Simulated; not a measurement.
# CaMgC2O6, a composed functional: a self-consistent calculation at fixed positions

Program: an electronic-structure code (development build), plane waves with its own PAW datasets. The cell matches entry 9001004 of the Crystallography Open Database, at 1.043 times its volume per atom.

## Input

Lengths are in Å, energies in eV and positions fractional. Keys for the starting density, mixing and convergence are left out.

```yaml
crystal:
  lattice:
    - [4.875128, 0.0, 0.0]
    - [-2.437564, 4.221987, 0.0]
    - [-2.437564, 1.407326, 5.40971]
  atoms:
    - { symbol: Ca, position: [0.0, 0.0, 0.0] }
    - { symbol: Mg, position: [0.5, 0.5, 0.5] }
    - { symbol: C, position: [0.24289, 0.75711, 0.72867] }
    - { symbol: C, position: [0.75711, 0.24289, 0.27133] }
    - { symbol: O, position: [0.49193, 0.72067, 0.73179] }
    - { symbol: O, position: [0.27933, 0.03947, 0.73179] }
    - { symbol: O, position: [0.96053, 0.50807, 0.73179] }
    - { symbol: O, position: [0.50807, 0.27933, 0.26821] }
    - { symbol: O, position: [0.72067, 0.96053, 0.26821] }
    - { symbol: O, position: [0.03947, 0.49193, 0.26821] }
kpoints:
  mp_grid: { grid: [3, 3, 2], shift: [0, 0, 0] }
magnetization:
  spin_polarized: false
scf:
  occupations: { method: fermi_dirac }
hamiltonian:
  pseudopotentials: { kind: paw }
  xc: { exchange: pbesol, correlation: pbesol, exx: { coeff: 0.234 } }
basis:
  ecutwfc: 420
```

## Result

The hybrid ran on the mesh above. Its free energy and density were then corrected to a 5×5×4 mesh, by adding the change that a PBEsol run showed between the two meshes.

- Free energy: -7594.8644 eV per cell, -759.4864 eV per atom (its zero depends on the PAW datasets)
- Valence electrons: 64
- k-points at the start of the run: 10
- Spin: not polarised

Electrons near each atom are the smooth valence density's integral over a sphere (radii in Å: Ca 1.40, Mg 1.40, C 1.06, O 0.95). The spheres may overlap, only waves up to 11 Å⁻¹ are summed, and the values aren't ionic charges.

| Atom | Electrons |
|---|---|
| Ca 1 | 8.42 |
| Mg 2 | 9.39 |
| C 3 | 5.73 |
| C 4 | 5.73 |
| O 5 | 5.97 |
| O 6 | 5.97 |
| O 7 | 5.97 |
| O 8 | 5.97 |
| O 9 | 5.97 |
| O 10 | 5.97 |

Long-wave Fourier components of the smooth valence density, as its integral over the cell times exp(-iG·r), in electrons:

| h k l | d, Å | Re | Im |
|---|---|---|---|
| 0 0 1 | 5.410 | -5.36 | 0.00 |
| 0 1 0 | 4.086 | -2.99 | 0.00 |
| 1 0 0 | 4.086 | -2.99 | 0.00 |
| 1 -1 -1 | 4.086 | -2.99 | 0.00 |
| 0 1 1 | 3.745 | 1.83 | 0.00 |
| 1 0 -1 | 3.745 | 1.83 | 0.00 |
| 1 -1 0 | 3.745 | 1.83 | 0.00 |
| 0 1 -1 | 2.925 | 23.3 | 0.00 |
| 1 0 1 | 2.925 | 23.3 | 0.00 |
| 1 -1 -2 | 2.925 | 23.3 | 0.00 |
| 0 0 2 | 2.705 | -16.1 | 0.00 |
| 1 0 -2 | 2.573 | 2.07 | 0.00 |
| 1 -1 1 | 2.573 | 2.07 | 0.00 |
| 0 1 2 | 2.573 | 2.07 | 0.00 |

This state isn't known to be the ground state.
